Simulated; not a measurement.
# Nd2Cr2As2O2, PBE +U: a self-consistent calculation at fixed positions

Program: an electronic-structure code (development build), plane waves with its own PAW datasets. The cell is strained, with displaced atoms. It was generated, and needn't be a real material.

## Input

Lengths are in Å, energies in eV and positions fractional. Keys for the starting density, mixing and convergence are left out.

```yaml
crystal:
  lattice:
    - [4.152207, 0.022208, 0.0272]
    - [0.022208, 4.115199, -0.149222]
    - [0.060813, -0.333625, 9.077383]
  atoms:
    - { symbol: Nd, position: [0.253893, 0.265052, 0.136838], spin: 3.0 }
    - { symbol: Nd, position: [0.754105, 0.748504, 0.862157], spin: 3.0 }
    - { symbol: Cr, position: [0.746323, 0.26763, 0.505557], spin: -3.0 }
    - { symbol: Cr, position: [0.252731, 0.76509, 0.504727], spin: -3.0 }
    - { symbol: As, position: [0.271476, 0.246674, 0.670321] }
    - { symbol: As, position: [0.74639, 0.744629, 0.33386] }
    - { symbol: O, position: [0.75168, 0.259998, 0.001159] }
    - { symbol: O, position: [0.243479, 0.74579, 0.99987] }
kpoints:
  mp_grid: { grid: [4, 5, 2], shift: [0.5, 0.0, 0.5] }
magnetization:
  spin_polarized: true
scf:
  occupations: { method: fermi_dirac }
hamiltonian:
  pseudopotentials: { kind: paw }
  xc: pbe
  hubbard:
    sites:
      - { species: Cr, l: d, u_eff: 1.3 }
      - { species: Nd, l: f, u_eff: 7.07 }
    projectors: all-electron-ortho-atomic
basis:
  ecutwfc: 420
```

## Result

- Free energy: -32269.5513 eV per cell, -4033.6939 eV per atom (its zero depends on the PAW datasets)
- Energy extrapolated to zero smearing: -32269.4920 eV per cell
- Valence electrons: 98
- k-points at the start of the run: 20
- Spin: collinear
- Total spin moment of the cell: about -0.1 μB

Electrons near each atom are the smooth valence density's integral over a sphere (radii in Å: Nd 1.40, Cr 1.40, As 1.40, O 0.95). The spheres may overlap, only waves up to 11 Å⁻¹ are summed, and the values aren't ionic charges. The spin moments are the program's own, from other spheres that don't overlap.

| Atom | Electrons | Spin moment, μB |
|---|---|---|
| Nd 1 | 11.39 | -2.90 |
| Nd 2 | 11.39 | 2.90 |
| Cr 3 | 13.22 | -3.15 |
| Cr 4 | 13.24 | 3.06 |
| As 5 | 14.26 | -0.02 |
| As 6 | 14.19 | 0.01 |
| O 7 | 5.66 | 0.01 |
| O 8 | 5.66 | -0.01 |

Long-wave Fourier components of the smooth valence density, as the integral over the cell of the density times exp(-iG·r), in electrons:

| h k l | d, Å | Re | Im |
|---|---|---|---|
| 0 0 1 | 9.059 | -12.5 | 1.05 |
| 0 0 2 | 4.529 | 18.1 | -1.24 |
| 1 0 0 | 4.152 | -2.06 | 0.11 |
| 0 1 0 | 4.107 | -1.75 | 0.07 |
| 0 1 -1 | 3.848 | -8.30 | -1.37 |
| 1 0 1 | 3.794 | 8.98 | -1.19 |
| 1 0 -1 | 3.755 | -5.82 | 0.49 |
| 0 1 1 | 3.642 | 6.81 | 0.76 |
| 0 1 -2 | 3.159 | 31.3 | 0.30 |
| 1 0 2 | 3.082 | -29.9 | 1.64 |
| 1 0 -2 | 3.040 | 30.9 | -0.99 |
| 0 0 3 | 3.020 | -0.47 | 0.83 |
| 0 1 2 | 2.938 | -30.0 | 0.46 |
| 1 1 0 | 2.937 | -5.03 | -0.45 |

This state isn't known to be the ground state. An open f shell has many self-consistent states, and a run often ends in a higher one.
